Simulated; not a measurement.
# AgCrSe2, r2SCAN: a self-consistent calculation at fixed positions

Program: an electronic-structure code (development build), plane waves with its own PAW datasets. The cell is disordered. It was generated, and needn't be a real material.

## Input

Lengths are in Å, energies in eV and positions fractional. Keys for the starting density, mixing and convergence are left out.

```yaml
crystal:
  lattice:
    - [4.662788, 0.43558, 0.787495]
    - [0.604011, 4.304896, -0.212248]
    - [-0.103165, 0.718655, 4.120175]
  atoms:
    - { symbol: Ag, position: [0.044872, 0.429245, 0.259857] }
    - { symbol: Cr, position: [0.01512, 0.896549, 0.717509] }
    - { symbol: Se, position: [0.528451, 0.680563, 0.015019] }
    - { symbol: Se, position: [0.452083, 0.233789, 0.689556] }
kpoints:
  mp_grid: { grid: [4, 4, 5], shift: [0.0, 0.0, 0.0] }
magnetization:
  spin_polarized: false
scf:
  occupations: { method: fermi_dirac }
  lower_state_search: "off"
hamiltonian:
  pseudopotentials: { kind: paw }
  xc: r2scan
basis:
  ecutwfc: 500
```

## Result

- Free energy: -21938.8876 eV per cell, -5484.7219 eV per atom (its zero depends on the PAW datasets)
- Energy extrapolated to zero smearing: -21938.7869 eV per cell
- Valence electrons: 65
- k-points at the start of the run: 42
- Spin: not polarised

Electrons near each atom are the smooth valence density's integral over a sphere (radii in Å: Ag 1.40, Cr 1.40, Se 1.40). The spheres may overlap, only waves up to 11 Å⁻¹ are summed, and the values aren't ionic charges.

| Atom | Electrons |
|---|---|
| Ag 1 | 18.05 |
| Cr 2 | 12.86 |
| Se 3 | 14.99 |
| Se 4 | 15.00 |

Long-wave Fourier components of the smooth valence density, as its integral over the cell times exp(-iG·r), in electrons:

| h k l | d, Å | Re | Im |
|---|---|---|---|
| 1 0 0 | 4.593 | 0.78 | -7.01 |
| 0 1 0 | 4.230 | -9.04 | -0.94 |
| 0 0 1 | 4.117 | 4.77 | 6.34 |
| 1 1 0 | 3.487 | -6.74 | 2.55 |
| 1 0 1 | 3.291 | -9.43 | -8.67 |
| 0 1 1 | 3.089 | -5.88 | 33.7 |
| 1 1 1 | 2.922 | -13.3 | 0.96 |
| 1 0 -1 | 2.881 | -9.67 | 14.6 |
| 1 -1 0 | 2.836 | 5.62 | 0.23 |
| 0 1 -1 | 2.829 | -5.56 | -6.75 |
| 1 1 -1 | 2.459 | 17.7 | -26.5 |
| 1 -1 1 | 2.361 | 24.8 | 25.8 |
| 1 -1 -1 | 2.310 | -16.8 | -3.16 |
| 2 0 0 | 2.296 | 31.4 | -4.86 |

This state isn't known to be the ground state.
